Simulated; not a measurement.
# La6S8, a composed functional: a self-consistent calculation at fixed positions

Program: an electronic-structure code (development build), plane waves with its own PAW datasets. The cell is a slab in vacuum. It was generated, and needn't be a real material.

## Input

Lengths are in Å, energies in eV and positions fractional. Keys for the starting density, mixing and convergence are left out.

```yaml
crystal:
  lattice:
    - [7.583628, 0.0, 0.0]
    - [-2.584493, -7.204771, 0.0]
    - [0.0, 0.0, 22.25906314]
  atoms:
    - { symbol: La, position: [0.024144, 0.232149, 0.55076266] }
    - { symbol: La, position: [0.195255, 0.815918, 0.58729452] }
    - { symbol: La, position: [0.018656, 0.751349, 0.41190133] }
    - { symbol: La, position: [0.562269, 0.426014, 0.51357108] }
    - { symbol: La, position: [0.227369, 0.336209, 0.38186693] }
    - { symbol: La, position: [0.558935, 0.943447, 0.44610581] }
    - { symbol: S, position: [0.828351, 0.849297, 0.52641299] }
    - { symbol: S, position: [0.855518, 0.363228, 0.43661881] }
    - { symbol: S, position: [0.855783, 0.521853, 0.61734239] }
    - { symbol: S, position: [0.280759, 0.607871, 0.48186534] }
    - { symbol: S, position: [0.58227, 0.053181, 0.57610681] }
    - { symbol: S, position: [0.602501, 0.590149, 0.39268071] }
    - { symbol: S, position: [0.317969, 0.140247, 0.47648171] }
    - { symbol: S, position: [0.374722, 0.503417, 0.61813308] }
kpoints:
  mp_grid: { grid: [3, 3, 1], shift: [0.0, 0.5, 0.0] }
magnetization:
  spin_polarized: false
scf:
  occupations: { method: gaussian, width: 0.065 }
  lower_state_search: "off"
hamiltonian:
  pseudopotentials: { kind: paw }
  xc: { exchange: { rpw86: 0.5, pbe: 0.5 }, correlation: lda }
efield:
  axis: 3
  dipole_correction: true
basis:
  ecutwfc: 420
```

## Result

- Free energy: -45490.6845 eV per cell, -3249.3346 eV per atom (its zero depends on the PAW datasets)
- Energy extrapolated to zero smearing: -45490.6775 eV per cell
- Valence electrons: 114
- k-points at the start of the run: 5
- Spin: not polarised

Electrons near each atom are the smooth valence density's integral over a sphere (radii in Å: La 1.40, S 1.32). The spheres may overlap, only waves up to 11 Å⁻¹ are summed, and the values aren't ionic charges.

| Atom | Electrons |
|---|---|
| La 1 | 8.12 |
| La 2 | 8.13 |
| La 3 | 8.14 |
| La 4 | 8.30 |
| La 5 | 8.19 |
| La 6 | 8.19 |
| S 7 | 5.34 |
| S 8 | 5.38 |
| S 9 | 5.21 |
| S 10 | 5.46 |
| S 11 | 5.29 |
| S 12 | 5.38 |
| S 13 | 5.62 |
| S 14 | 5.20 |

Long-wave Fourier components of the smooth valence density, as its integral over the cell times exp(-iG·r), in electrons:

| h k l | d, Å | Re | Im |
|---|---|---|---|
| 0 0 1 | 22.259 | -98.9 | -2.28 |
| 0 0 2 | 11.130 | 61.5 | 3.23 |
| 0 0 3 | 7.420 | -20.1 | -2.68 |
| 0 1 0 | 7.205 | -11.2 | 1.23 |
| 1 0 0 | 7.138 | -1.89 | -7.37 |
| 0 1 1 | 6.855 | 6.50 | 0.55 |
| 0 1 -1 | 6.855 | 8.22 | -1.70 |
| 1 0 1 | 6.797 | 1.40 | 5.85 |
| 1 0 -1 | 6.797 | 3.39 | 4.68 |
| 1 -1 0 | 6.231 | 1.70 | -1.37 |
| 0 1 2 | 6.048 | 1.58 | -3.74 |
| 0 1 -2 | 6.048 | 0.95 | 1.31 |
| 1 0 2 | 6.009 | -2.98 | -1.88 |
| 1 0 -2 | 6.009 | -4.50 | 1.09 |

This state isn't known to be the ground state.
